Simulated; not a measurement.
# I3NaSi, r2SCAN: a self-consistent calculation at fixed positions

Program: an electronic-structure code (development build), plane waves with its own PAW datasets. The cell is a known structure type with other elements put in, then strained and with its atoms displaced. It was generated, and needn't be a real material.

## Input

Lengths are in Å, energies in eV and positions fractional. Keys for the starting density, mixing and convergence are left out.

```yaml
crystal:
  lattice:
    - [3.936252, 2.261148, 3.283039]
    - [-3.96437, 2.276988, 3.305459]
    - [-0.000342, -4.556882, 3.307032]
  atoms:
    - { symbol: I, position: [0.50387, 0.996498, 0.509564] }
    - { symbol: I, position: [0.51651, 0.497614, 0.010282] }
    - { symbol: I, position: [0.997531, 0.502413, 0.507101] }
    - { symbol: Na, position: [0.985215, 0.000193, 0.003366] }
    - { symbol: Si, position: [0.549009, 0.548753, 0.547322] }
kpoints:
  mp_grid: { grid: [3, 3, 3], shift: [0.5, 0.0, 0.5] }
magnetization:
  spin_polarized: false
scf:
  occupations: { method: fermi_dirac }
  lower_state_search: "off"
hamiltonian:
  pseudopotentials: { kind: paw }
  xc: r2scan
basis:
  ecutwfc: 500
```

## Result

- Free energy: -24713.8869 eV per cell, -4942.7774 eV per atom (its zero depends on the PAW datasets)
- Energy extrapolated to zero smearing: -24713.8841 eV per cell
- Valence electrons: 64
- k-points at the start of the run: 14
- Spin: not polarised

Electrons near each atom are the smooth valence density's integral over a sphere (radii in Å: I 1.40, Na 1.40, Si 1.40). The spheres may overlap, only waves up to 11 Å⁻¹ are summed, and the values aren't ionic charges.

| Atom | Electrons |
|---|---|
| I 1 | 15.16 |
| I 2 | 15.15 |
| I 3 | 15.17 |
| Na 4 | 8.04 |
| Si 5 | 3.19 |

Long-wave Fourier components of the smooth valence density, as its integral over the cell times exp(-iG·r), in electrons:

| h k l | d, Å | Re | Im |
|---|---|---|---|
| 0 1 0 | 5.640 | -9.19 | 1.10 |
| 0 0 1 | 5.629 | -9.16 | 1.19 |
| 1 0 0 | 5.601 | -9.11 | 3.59 |
| 0 1 1 | 4.019 | -3.73 | -0.84 |
| 1 0 1 | 4.005 | -3.62 | 0.91 |
| 1 1 0 | 3.999 | -3.80 | -1.43 |
| 1 -1 0 | 3.950 | -3.51 | -0.58 |
| 0 1 -1 | 3.950 | -3.35 | -1.50 |
| 1 0 -1 | 3.936 | -3.43 | 1.00 |
| 1 1 1 | 3.299 | 38.6 | -1.37 |
| 1 -1 1 | 3.233 | 37.6 | -2.39 |
| 1 -1 -1 | 3.233 | 37.7 | 0.81 |
| 1 1 -1 | 3.223 | 37.7 | 1.97 |
| 0 2 0 | 2.820 | 35.8 | -0.01 |

This state isn't known to be the ground state.
